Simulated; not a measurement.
# BaTiO3, PBE0: a self-consistent calculation at fixed positions

Program: an electronic-structure code (development build), plane waves with its own PAW datasets. The cell matches entry 1513252 of the Crystallography Open Database, at 0.987 times its volume per atom.

## Input

Lengths are in Å, energies in eV and positions fractional. Keys for the starting density, mixing and convergence are left out.

```yaml
crystal:
  lattice:
    - [3.9730037, 0.0, 0.0]
    - [0.0, 3.9730037, 0.0]
    - [0.0, 0.0, 4.0234814]
  atoms:
    - { symbol: Ba, position: [0.0, 0.0, 0.0], spin: 0.0 }
    - { symbol: Ti, position: [0.5, 0.5, 0.476], spin: 1.0 }
    - { symbol: O, position: [0.5, 0.5, 0.043], spin: 0.0 }
    - { symbol: O, position: [0.0, 0.5, 0.533], spin: 0.0 }
    - { symbol: O, position: [0.5, 0.0, 0.533], spin: 0.0 }
kpoints:
  mp_grid: { grid: [3, 3, 3], shift: [0, 0, 0] }
magnetization:
  spin_polarized: true
scf:
  occupations: { method: fermi_dirac, width: 0.0149 }
hamiltonian:
  pseudopotentials: { kind: paw }
  xc: pbe0
basis:
  ecutwfc: 420
```

## Result

The hybrid ran on the mesh above. Its free energy and density were then corrected to a 5×5×5 mesh, by adding the change that a PBE run showed between the two meshes.

- Free energy: -10162.9332 eV per cell, -2032.5866 eV per atom (its zero depends on the PAW datasets)
- Valence electrons: 40
- k-points at the start of the run: 6
- Spin: collinear, with every site's spin moment under 0.01 μB

Electrons near each atom are the smooth valence density's integral over a sphere (radii in Å: Ba 1.40, Ti 1.40, O 0.95). The spheres may overlap, only waves up to 11 Å⁻¹ are summed, and the values aren't ionic charges.

| Atom | Electrons |
|---|---|
| Ba 1 | 7.44 |
| Ti 2 | 12.00 |
| O 3 | 5.80 |
| O 4 | 5.76 |
| O 5 | 5.76 |

Long-wave Fourier components of the smooth valence density, as its integral over the cell times exp(-iG·r), in electrons:

| h k l | d, Å | Re | Im |
|---|---|---|---|
| 0 0 1 | 4.024 | -8.43 | -0.56 |
| 0 1 0 | 3.973 | -8.47 | 0.00 |
| 1 0 0 | 3.973 | -8.47 | 0.00 |
| 0 1 1 | 2.827 | 5.54 | 2.23 |
| 0 1 -1 | 2.827 | 5.54 | -2.23 |
| 1 0 1 | 2.827 | 5.54 | 2.23 |
| 1 0 -1 | 2.827 | 5.54 | -2.23 |
| 1 1 0 | 2.809 | 5.37 | 0.00 |
| 1 -1 0 | 2.809 | 5.37 | 0.00 |
| 1 1 1 | 2.303 | 6.88 | -3.36 |
| 1 1 -1 | 2.303 | 6.88 | 3.36 |
| 1 -1 1 | 2.303 | 6.88 | -3.36 |
| 1 -1 -1 | 2.303 | 6.88 | 3.36 |
| 0 0 2 | 2.012 | 13.7 | -2.71 |

This state isn't known to be the ground state. A hybrid can settle in a wrong state on a partly filled d or f shell, so these values are doubtful.
